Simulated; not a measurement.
# Co4PrLi, PBE: a self-consistent calculation at fixed positions

Program: an electronic-structure code (development build), plane waves with its own PAW datasets. The cell is a known structure type with other elements put in, at an estimated volume. It was generated, and needn't be a real material.

## Input

Lengths are in Å, energies in eV and positions fractional. Keys for the starting density, mixing and convergence are left out.

```yaml
crystal:
  lattice:
    - [4.03691497, 0.0, 0.0]
    - [-2.01845748, 3.49607247, 0.0]
    - [0.0, 0.0, 6.42607161]
  atoms:
    - { symbol: Co, position: [0.6667, 0.3333, 0.22249], spin: 0.0 }
    - { symbol: Co, position: [0.6666, 0.3333, 0.77751], spin: -2.0 }
    - { symbol: Co, position: [0.3333, 0.6667, 0.30839], spin: 0.0 }
    - { symbol: Co, position: [0.3334, 0.6667, 0.69161], spin: -2.0 }
    - { symbol: Pr, position: [0.0, 0.0, 0.0], spin: 5.76 }
    - { symbol: Li, position: [0.0, 0.0, 0.5] }
kpoints:
  mp_grid: { grid: [5, 5, 3], shift: [0.0, 0.0, 0.0] }
magnetization:
  spin_polarized: true
scf:
  occupations: { method: tetrahedron }
  lower_state_search: "off"
hamiltonian:
  pseudopotentials: { kind: paw }
  xc: pbe
basis:
  ecutwfc: 420
```

## Result

- Free energy: -27642.5575 eV per cell, -4607.0929 eV per atom (its zero depends on the PAW datasets)
- Valence electrons: 84
- Spin: collinear
- Total spin moment of the cell: about -3.3 μB

Electrons near each atom are the smooth valence density's integral over a sphere (radii in Å: Co 1.39, Pr 1.40, Li 1.40). The spheres may overlap, only waves up to 11 Å⁻¹ are summed, and the values aren't ionic charges. The spin moments are the program's own, from other spheres that don't overlap.

| Atom | Electrons | Spin moment, μB |
|---|---|---|
| Co 1 | 16.69 | -1.40 |
| Co 2 | 16.69 | -1.40 |
| Co 3 | 16.57 | -1.53 |
| Co 4 | 16.57 | -1.53 |
| Pr 5 | 10.65 | 1.90 |
| Li 6 | 2.92 | 0.05 |

Long-wave Fourier components of the smooth valence density, as its integral over the cell times exp(-iG·r), in electrons:

| h k l | d, Å | Re | Im |
|---|---|---|---|
| 0 0 1 | 6.426 | 2.06 | 0.00 |
| 0 1 0 | 3.496 | -18.1 | -0.02 |
| 1 0 0 | 3.496 | -18.1 | 0.02 |
| 1 -1 0 | 3.496 | -18.1 | -0.02 |
| 0 0 2 | 3.213 | -35.7 | 0.00 |
| 0 1 1 | 3.071 | 6.22 | -11.7 |
| 0 1 -1 | 3.071 | 6.22 | -11.7 |
| 1 0 1 | 3.071 | 6.23 | 11.7 |
| 1 0 -1 | 3.071 | 6.22 | 11.7 |
| 1 -1 1 | 3.071 | 6.23 | -11.7 |
| 1 -1 -1 | 3.071 | 6.23 | -11.7 |
| 0 1 2 | 2.366 | 23.6 | 3.68 |
| 0 1 -2 | 2.366 | 23.6 | 3.68 |
| 1 0 2 | 2.366 | 23.6 | -3.68 |

This state isn't known to be the ground state. An open f shell has many self-consistent states, and a run often ends in a higher one.
